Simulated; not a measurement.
# Be2Li2P2, PBE: a self-consistent calculation at fixed positions

Program: an electronic-structure code (development build), plane waves with its own PAW datasets. The cell is strained, with displaced atoms. It was generated, and needn't be a real material.

## Input

Lengths are in Å, energies in eV and positions fractional. Keys for the starting density, mixing and convergence are left out.

```yaml
crystal:
  lattice:
    - [3.571623, 0.003632, 0.026651]
    - [0.003632, 3.558916, -0.010301]
    - [0.044445, -0.017178, 5.955164]
  atoms:
    - { symbol: Be, position: [0.982794, 0.018541, 0.005201] }
    - { symbol: Be, position: [0.490159, 0.52062, 0.017593] }
    - { symbol: Li, position: [0.489951, 0.066008, 0.658988] }
    - { symbol: Li, position: [0.028805, 0.523129, 0.32158] }
    - { symbol: P, position: [0.519977, 0.027053, 0.221062] }
    - { symbol: P, position: [0.98935, 0.48008, 0.755009] }
kpoints:
  mp_grid: { grid: [5, 5, 3], shift: [0.5, 0.5, 0.0] }
magnetization:
  spin_polarized: false
scf:
  occupations: { method: fermi_dirac }
  lower_state_search: "off"
hamiltonian:
  pseudopotentials: { kind: paw }
  xc: pbe
basis:
  ecutwfc: 420
```

## Result

- Free energy: -2109.3710 eV per cell, -351.5618 eV per atom (its zero depends on the PAW datasets)
- Energy extrapolated to zero smearing: -2109.3710 eV per cell
- Valence electrons: 20
- k-points at the start of the run: 38
- Spin: not polarised

Electrons near each atom are the smooth valence density's integral over a sphere (radii in Å: Be 1.31, Li 1.40, P 1.39). The spheres may overlap, only waves up to 11 Å⁻¹ are summed, and the values aren't ionic charges.

| Atom | Electrons |
|---|---|
| Be 1 | 2.24 |
| Be 2 | 2.22 |
| Li 3 | 2.96 |
| Li 4 | 2.93 |
| P 5 | 4.86 |
| P 6 | 4.65 |

Long-wave Fourier components of the smooth valence density, as the integral over the cell of the density times exp(-iG·r), in electrons:

| h k l | d, Å | Re | Im |
|---|---|---|---|
| 0 0 1 | 5.955 | 1.27 | -0.24 |
| 1 0 0 | 3.571 | -0.04 | 0.03 |
| 0 1 0 | 3.559 | -0.15 | -1.30 |
| 1 0 1 | 3.083 | -0.17 | 0.98 |
| 0 1 -1 | 3.063 | -0.67 | 0.85 |
| 0 1 1 | 3.047 | 1.00 | -0.38 |
| 1 0 -1 | 3.043 | 0.04 | -0.28 |
| 0 0 2 | 2.977 | -4.36 | -0.94 |
| 1 1 0 | 2.523 | -4.71 | 1.24 |
| 1 -1 0 | 2.518 | -4.78 | -0.53 |
| 1 -1 1 | 2.332 | 2.34 | 0.72 |
| 1 1 1 | 2.329 | 2.17 | -0.42 |
| 1 1 -1 | 2.318 | 1.34 | -0.55 |
| 1 -1 -1 | 2.307 | 1.09 | 0.24 |

This state isn't known to be the ground state.
